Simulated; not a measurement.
# PrAu3, PBE: a self-consistent calculation at fixed positions

Program: an electronic-structure code (development build), plane waves with its own PAW datasets. The cell is a known structure type with other elements put in, then strained and with its atoms displaced. It was generated, and needn't be a real material.

## Input

Lengths are in Å, energies in eV and positions fractional. Keys for the starting density, mixing and convergence are left out.

```yaml
crystal:
  lattice:
    - [4.479342, 0.011472, 0.002168]
    - [0.011472, 4.476191, -0.002512]
    - [0.002168, -0.002512, 4.479477]
  atoms:
    - { symbol: Pr, position: [0.000246, 0.015109, 0.002518] }
    - { symbol: Au, position: [0.003817, 0.490779, 0.468481] }
    - { symbol: Au, position: [0.488958, 0.993341, 0.481551] }
    - { symbol: Au, position: [0.499514, 0.537008, 0.00303] }
kpoints:
  mp_grid: { grid: [4, 4, 4], shift: [0.0, 0.5, 0.0] }
magnetization:
  spin_polarized: false
scf:
  occupations: { method: fermi_dirac }
  lower_state_search: "off"
hamiltonian:
  pseudopotentials: { kind: paw }
  xc: pbe
basis:
  ecutwfc: 420
```

## Result

- Free energy: -46383.7561 eV per cell, -11595.9390 eV per atom (its zero depends on the PAW datasets)
- Energy extrapolated to zero smearing: -46383.4939 eV per cell
- Valence electrons: 70
- k-points at the start of the run: 32
- Spin: not polarised

Electrons near each atom are the smooth valence density's integral over a sphere (radii in Å: Pr 1.40, Au 1.40). The spheres may overlap, only waves up to 11 Å⁻¹ are summed, and the values aren't ionic charges.

| Atom | Electrons |
|---|---|
| Pr 1 | 10.39 |
| Au 2 | 17.78 |
| Au 3 | 17.78 |
| Au 4 | 17.78 |

Long-wave Fourier components of the smooth valence density, as its integral over the cell times exp(-iG·r), in electrons:

| h k l | d, Å | Re | Im |
|---|---|---|---|
| 0 0 1 | 4.479 | -6.30 | -5.17 |
| 1 0 0 | 4.479 | -6.67 | -1.47 |
| 0 1 0 | 4.476 | -6.31 | 2.43 |
| 1 1 0 | 3.174 | -6.51 | -5.19 |
| 1 0 1 | 3.169 | -6.26 | 0.19 |
| 0 1 -1 | 3.168 | -6.05 | 1.38 |
| 1 0 -1 | 3.166 | -5.95 | 1.98 |
| 0 1 1 | 3.164 | -6.13 | 3.59 |
| 1 -1 0 | 3.158 | -6.55 | 4.08 |
| 1 1 -1 | 2.590 | 34.3 | -4.18 |
| 1 1 1 | 2.590 | 33.8 | 1.63 |
| 1 -1 1 | 2.583 | 34.2 | 5.14 |
| 1 -1 -1 | 2.579 | 33.7 | -0.66 |
| 0 0 2 | 2.240 | 27.6 | 4.77 |

This state isn't known to be the ground state.
